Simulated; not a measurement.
# GeCsIn3, BLYP: a self-consistent calculation at fixed positions

Program: an electronic-structure code (development build), plane waves with its own PAW datasets. The cell is a known structure type with other elements put in, then strained and with its atoms displaced. It was generated, and needn't be a real material.

## Input

Lengths are in Å, energies in eV and positions fractional. Keys for the starting density, mixing and convergence are left out.

```yaml
crystal:
  lattice:
    - [5.145463, -0.05176, 0.019382]
    - [-0.05176, 5.318779, -0.091597]
    - [0.019382, -0.091597, 5.407655]
  atoms:
    - { symbol: Ge, position: [0.97483, 0.968819, 0.01393] }
    - { symbol: Cs, position: [0.507462, 0.503175, 0.511625] }
    - { symbol: In, position: [0.483118, 0.994103, 0.996799] }
    - { symbol: In, position: [0.006987, 0.483482, 0.96506] }
    - { symbol: In, position: [0.982703, 0.984207, 0.504684] }
kpoints:
  mp_grid: { grid: [4, 4, 4], shift: [0.0, 0.0, 0.5] }
magnetization:
  spin_polarized: false
scf:
  occupations: { method: fermi_dirac }
  lower_state_search: "off"
hamiltonian:
  pseudopotentials: { kind: paw }
  xc: blyp
basis:
  ecutwfc: 420
```

## Result

- Free energy: -26833.9400 eV per cell, -5366.7880 eV per atom (its zero depends on the PAW datasets)
- Energy extrapolated to zero smearing: -26833.8799 eV per cell
- Valence electrons: 62
- k-points at the start of the run: 32
- Spin: not polarised

Electrons near each atom are the smooth valence density's integral over a sphere (radii in Å: Ge 1.40, Cs 1.40, In 1.40). The spheres may overlap, only waves up to 11 Å⁻¹ are summed, and the values aren't ionic charges.

| Atom | Electrons |
|---|---|
| Ge 1 | 13.13 |
| Cs 2 | 6.74 |
| In 3 | 11.58 |
| In 4 | 11.54 |
| In 5 | 11.49 |

Long-wave Fourier components of the smooth valence density, as its integral over the cell times exp(-iG·r), in electrons:

| h k l | d, Å | Re | Im |
|---|---|---|---|
| 0 0 1 | 5.405 | 16.6 | 2.26 |
| 0 1 0 | 5.316 | 16.5 | 2.82 |
| 1 0 0 | 5.145 | 16.5 | 1.74 |
| 0 1 -1 | 3.856 | 5.98 | 3.35 |
| 1 0 1 | 3.739 | 6.11 | -0.01 |
| 1 -1 0 | 3.734 | 6.26 | 0.26 |
| 0 1 1 | 3.727 | 6.55 | -2.19 |
| 1 0 -1 | 3.714 | 5.65 | -1.58 |
| 1 1 0 | 3.661 | 5.30 | 3.51 |
| 1 -1 1 | 3.114 | -16.7 | -2.05 |
| 1 1 -1 | 3.058 | -16.9 | 2.70 |
| 1 -1 -1 | 3.031 | -15.6 | 2.44 |
| 1 1 1 | 3.005 | -15.8 | -1.70 |
| 0 0 2 | 2.703 | 31.1 | 0.86 |

This state isn't known to be the ground state.
